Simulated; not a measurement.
# Si2Sr2Ga2B, r2SCAN: a self-consistent calculation at fixed positions

Program: an electronic-structure code (development build), plane waves with its own PAW datasets. The cell is a crystal's, with a point defect. It was generated, and needn't be a real material.

## Input

Lengths are in Å, energies in eV and positions fractional. Keys for the starting density, mixing and convergence are left out.

```yaml
crystal:
  lattice:
    - [-3.4344, 6.858422, 3.350839]
    - [3.326478, -0.09698, 3.436876]
    - [3.249514, 3.346776, -0.020016]
  atoms:
    - { symbol: Si, position: [0.258429, 0.736224, 0.475511] }
    - { symbol: Si, position: [0.740904, 0.232749, 0.487859] }
    - { symbol: Sr, position: [0.016877, 0.002759, 0.995216] }
    - { symbol: Sr, position: [0.506029, 0.509656, 0.989831] }
    - { symbol: Ga, position: [0.105149, 0.388651, 0.239482] }
    - { symbol: Ga, position: [0.605166, 0.849875, 0.279248] }
    - { symbol: B, position: [0.390512, 0.128639, 0.677528] }
kpoints:
  mp_grid: { grid: [3, 4, 5], shift: [0.5, 0.5, 0.5] }
magnetization:
  spin_polarized: false
scf:
  occupations: { method: gaussian, width: 0.0398 }
  lower_state_search: "off"
hamiltonian:
  pseudopotentials: { kind: paw }
  xc: r2scan
basis:
  ecutwfc: 500
```

## Result

- Free energy: -16122.4454 eV per cell, -2303.2065 eV per atom (its zero depends on the PAW datasets)
- Energy extrapolated to zero smearing: -16122.4435 eV per cell
- Valence electrons: 57
- k-points at the start of the run: 30
- Spin: not polarised

Electrons near each atom are the smooth valence density's integral over a sphere (radii in Å: Si 1.40, Sr 1.40, Ga 1.40, B 1.15). The spheres may overlap, only waves up to 11 Å⁻¹ are summed, and the values aren't ionic charges.

| Atom | Electrons |
|---|---|
| Si 1 | 2.95 |
| Si 2 | 2.96 |
| Sr 3 | 8.13 |
| Sr 4 | 8.20 |
| Ga 5 | 12.02 |
| Ga 6 | 12.01 |
| B 7 | 2.22 |

Long-wave Fourier components of the smooth valence density, as its integral over the cell times exp(-iG·r), in electrons:

| h k l | d, Å | Re | Im |
|---|---|---|---|
| 1 0 0 | 7.849 | -2.50 | -2.30 |
| 0 1 0 | 4.159 | -0.46 | 0.54 |
| 1 0 1 | 4.077 | 3.76 | -3.19 |
| 1 -1 0 | 3.990 | 6.40 | 18.6 |
| 0 1 1 | 3.977 | 0.71 | 1.86 |
| 2 0 0 | 3.924 | 13.6 | -19.9 |
| 0 0 1 | 3.869 | 6.24 | -18.5 |
| 1 1 1 | 3.840 | 6.70 | 17.0 |
| 1 1 0 | 3.425 | -7.16 | -3.82 |
| 2 0 1 | 3.410 | -7.07 | -4.75 |
| 1 -1 -1 | 3.313 | -7.41 | -3.39 |
| 2 -1 0 | 3.158 | -2.69 | 1.45 |
| 2 1 1 | 3.088 | -1.17 | 0.17 |
| 1 0 -1 | 3.073 | 1.74 | -0.19 |

This state isn't known to be the ground state.
